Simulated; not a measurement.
# P12Sr4, a composed functional: a self-consistent calculation at fixed positions

Program: an electronic-structure code (development build), plane waves with its own PAW datasets. The cell is a slab in vacuum. It was generated, and needn't be a real material.

## Input

Lengths are in Å, energies in eV and positions fractional. Keys for the starting density, mixing and convergence are left out.

```yaml
crystal:
  lattice:
    - [5.784866, 0.0, 0.0]
    - [1.658101, -5.512059, 0.0]
    - [0.0, 0.0, 26.9412643]
  atoms:
    - { symbol: P, position: [0.15797, 0.864432, 0.45661134] }
    - { symbol: P, position: [0.347353, 0.076093, 0.66409411] }
    - { symbol: P, position: [0.126195, 0.471507, 0.45336659] }
    - { symbol: P, position: [0.316725, 0.684759, 0.65771156] }
    - { symbol: Sr, position: [0.369856, 0.883578, 0.31550116] }
    - { symbol: Sr, position: [0.543569, 0.094923, 0.52488411] }
    - { symbol: Sr, position: [0.73247, 0.247509, 0.38398855] }
    - { symbol: Sr, position: [0.936626, 0.456135, 0.59102638] }
    - { symbol: P, position: [0.526727, 0.813499, 0.42948903] }
    - { symbol: P, position: [0.693023, 0.037194, 0.6390208] }
    - { symbol: P, position: [0.185809, 0.39631, 0.37102602] }
    - { symbol: P, position: [0.352768, 0.613305, 0.57986158] }
    - { symbol: P, position: [0.76186, 0.502116, 0.48174223] }
    - { symbol: P, position: [0.947533, 0.739841, 0.68449885] }
    - { symbol: P, position: [0.914468, 0.712488, 0.33277556] }
    - { symbol: P, position: [0.115677, 0.943315, 0.53421154] }
kpoints:
  mp_grid: { grid: [3, 3, 1], shift: [0.5, 0.0, 0.0] }
magnetization:
  spin_polarized: false
scf:
  occupations: { method: fermi_dirac }
  lower_state_search: "off"
hamiltonian:
  pseudopotentials: { kind: paw }
  xc: { exchange: r2scan, correlation: pbe }
efield:
  axis: 3
  dipole_correction: true
basis:
  ecutwfc: 500
```

## Result

- Free energy: -23337.5970 eV per cell, -1458.5998 eV per atom (its zero depends on the PAW datasets)
- Energy extrapolated to zero smearing: -23337.5584 eV per cell
- Valence electrons: 100
- k-points at the start of the run: 5
- Spin: not polarised

Electrons near each atom are the smooth valence density's integral over a sphere (radii in Å: P 1.39, Sr 1.40). The spheres may overlap, only waves up to 11 Å⁻¹ are summed, and the values aren't ionic charges.

| Atom | Electrons |
|---|---|
| P 1 | 4.82 |
| P 2 | 4.60 |
| P 3 | 4.70 |
| P 4 | 4.79 |
| Sr 5 | 7.98 |
| Sr 6 | 8.05 |
| Sr 7 | 8.03 |
| Sr 8 | 8.05 |
| P 9 | 4.62 |
| P 10 | 4.68 |
| P 11 | 4.63 |
| P 12 | 4.73 |
| P 13 | 4.61 |
| P 14 | 4.52 |
| P 15 | 4.46 |
| P 16 | 4.72 |

Long-wave Fourier components of the smooth valence density, as its integral over the cell times exp(-iG·r), in electrons:

| h k l | d, Å | Re | Im |
|---|---|---|---|
| 0 0 1 | 26.941 | -73.6 | -1.88 |
| 0 0 2 | 13.471 | 19.3 | 1.00 |
| 0 0 3 | 8.980 | 16.8 | 1.74 |
| 0 0 4 | 6.735 | -15.5 | -3.20 |
| 1 0 0 | 5.540 | -0.86 | -2.88 |
| 0 1 0 | 5.512 | 2.97 | 6.52 |
| 1 0 1 | 5.426 | 0.67 | 3.02 |
| 1 0 -1 | 5.426 | 0.45 | -2.07 |
| 0 1 1 | 5.400 | -0.74 | -2.58 |
| 0 1 -1 | 5.400 | -0.11 | 0.20 |
| 0 0 5 | 5.388 | -3.01 | 2.16 |
| 1 0 2 | 5.123 | -1.76 | 1.33 |
| 1 0 -2 | 5.123 | 1.47 | 5.18 |
| 0 1 2 | 5.101 | -1.45 | -6.32 |

This state isn't known to be the ground state.
